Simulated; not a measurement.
# C4LaB4, a composed functional: a self-consistent calculation at fixed positions

Program: an electronic-structure code (development build), plane waves with its own PAW datasets. The cell is a crystal's, with a point defect. It was generated, and needn't be a real material.

## Input

Lengths are in Å, energies in eV and positions fractional. Keys for the starting density, mixing and convergence are left out.

```yaml
crystal:
  lattice:
    - [3.871903, 0.002729, -0.002514]
    - [0.002729, 3.886096, -0.065745]
    - [-0.005213, -0.136309, 8.482151]
  atoms:
    - { symbol: C, position: [0.18035, 0.49533, 0.250404] }
    - { symbol: C, position: [0.500392, 0.834156, 0.74713] }
    - { symbol: C, position: [0.811016, 0.503841, 0.251277] }
    - { symbol: C, position: [0.491957, 0.169487, 0.745026] }
    - { symbol: La, position: [0.986688, 0.991804, 0.499287] }
    - { symbol: B, position: [0.474267, 0.222841, 0.239569] }
    - { symbol: B, position: [0.201421, 0.496737, 0.743611] }
    - { symbol: B, position: [0.488151, 0.757196, 0.249368] }
    - { symbol: B, position: [0.773929, 0.503385, 0.759053] }
kpoints:
  mp_grid: { grid: [5, 5, 2], shift: [0.0, 0.0, 0.5] }
magnetization:
  spin_polarized: false
scf:
  occupations: { method: fermi_dirac }
  lower_state_search: "off"
hamiltonian:
  pseudopotentials: { kind: paw }
  xc: { exchange: b88, correlation: lda }
basis:
  ecutwfc: 420
```

## Result

- Free energy: -8007.4162 eV per cell, -889.7129 eV per atom (its zero depends on the PAW datasets)
- Energy extrapolated to zero smearing: -8007.3720 eV per cell
- Valence electrons: 39
- k-points at the start of the run: 25
- Spin: not polarised

Electrons near each atom are the smooth valence density's integral over a sphere (radii in Å: C 1.06, La 1.40, B 1.15). The spheres may overlap, only waves up to 11 Å⁻¹ are summed, and the values aren't ionic charges.

| Atom | Electrons |
|---|---|
| C 1 | 4.42 |
| C 2 | 4.42 |
| C 3 | 4.28 |
| C 4 | 4.44 |
| La 5 | 8.23 |
| B 6 | 3.26 |
| B 7 | 3.17 |
| B 8 | 3.43 |
| B 9 | 3.22 |

Long-wave Fourier components of the smooth valence density, as its integral over the cell times exp(-iG·r), in electrons:

| h k l | d, Å | Re | Im |
|---|---|---|---|
| 0 0 1 | 8.479 | -9.32 | -0.02 |
| 0 0 2 | 4.239 | -14.1 | -0.41 |
| 0 1 0 | 3.885 | -0.52 | 0.31 |
| 1 0 0 | 3.872 | -0.50 | 0.02 |
| 0 1 -1 | 3.576 | -5.26 | -4.66 |
| 1 0 -1 | 3.524 | -4.78 | 3.11 |
| 1 0 1 | 3.520 | -5.30 | -3.69 |
| 0 1 1 | 3.488 | -4.93 | 3.95 |
| 0 1 -2 | 2.912 | 8.71 | 0.35 |
| 1 0 -2 | 2.861 | 8.68 | 0.23 |
| 1 0 2 | 2.857 | 8.08 | 1.02 |
| 0 0 3 | 2.826 | -3.20 | 0.05 |
| 0 1 2 | 2.818 | 7.84 | 0.04 |
| 1 1 0 | 2.744 | -1.83 | 0.25 |

This state isn't known to be the ground state.
